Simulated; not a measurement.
# TmAl3, RPBE: a self-consistent calculation at fixed positions

Program: an electronic-structure code (development build), plane waves with its own PAW datasets. The cell is a known structure type with other elements put in, at an estimated volume. It was generated, and needn't be a real material.

## Input

Lengths are in Å, energies in eV and positions fractional. Keys for the starting density, mixing and convergence are left out.

```yaml
crystal:
  lattice:
    - [4.2053, 0.0, 0.0]
    - [0.0, 4.2053, 0.0]
    - [0.0, 0.0, 4.2053]
  atoms:
    - { symbol: Tm, position: [0.0, 0.0, 0.0] }
    - { symbol: Al, position: [0.0, 0.5, 0.5] }
    - { symbol: Al, position: [0.5, 0.0, 0.5] }
    - { symbol: Al, position: [0.5, 0.5, 0.0] }
kpoints:
  mp_grid: { grid: [4, 4, 4], shift: [0.5, 0.5, 0.5] }
magnetization:
  spin_polarized: false
scf:
  occupations: { method: gaussian, width: 0.0139 }
  lower_state_search: "off"
hamiltonian:
  pseudopotentials: { kind: paw }
  xc: rpbe
basis:
  ecutwfc: 420
```

## Result

- Free energy: -14545.8033 eV per cell, -3636.4508 eV per atom (its zero depends on the PAW datasets)
- Energy extrapolated to zero smearing: -14545.8027 eV per cell
- Valence electrons: 32
- k-points at the start of the run: 4
- Spin: not polarised

Electrons near each atom are the smooth valence density's integral over a sphere (radii in Å: Tm 1.40, Al 1.40). The spheres may overlap, only waves up to 11 Å⁻¹ are summed, and the values aren't ionic charges.

| Atom | Electrons |
|---|---|
| Tm 1 | 21.18 |
| Al 2 | 2.04 |
| Al 3 | 2.04 |
| Al 4 | 2.04 |

Long-wave Fourier components of the smooth valence density, as its integral over the cell times exp(-iG·r), in electrons:

| h k l | d, Å | Re | Im |
|---|---|---|---|
| 0 0 1 | 4.205 | 17.3 | 0.00 |
| 0 1 0 | 4.205 | 17.3 | 0.00 |
| 1 0 0 | 4.205 | 17.3 | 0.00 |
| 0 1 1 | 2.974 | 15.2 | 0.00 |
| 0 1 -1 | 2.974 | 15.2 | 0.00 |
| 1 0 1 | 2.974 | 15.2 | 0.00 |
| 1 0 -1 | 2.974 | 15.2 | 0.00 |
| 1 1 0 | 2.974 | 15.2 | 0.00 |
| 1 -1 0 | 2.974 | 15.2 | 0.00 |
| 1 1 1 | 2.428 | 13.8 | 0.00 |
| 1 1 -1 | 2.428 | 13.8 | 0.00 |
| 1 -1 1 | 2.428 | 13.8 | 0.00 |
| 1 -1 -1 | 2.428 | 13.8 | 0.00 |
| 0 0 2 | 2.103 | 11.9 | 0.00 |

This state isn't known to be the ground state.
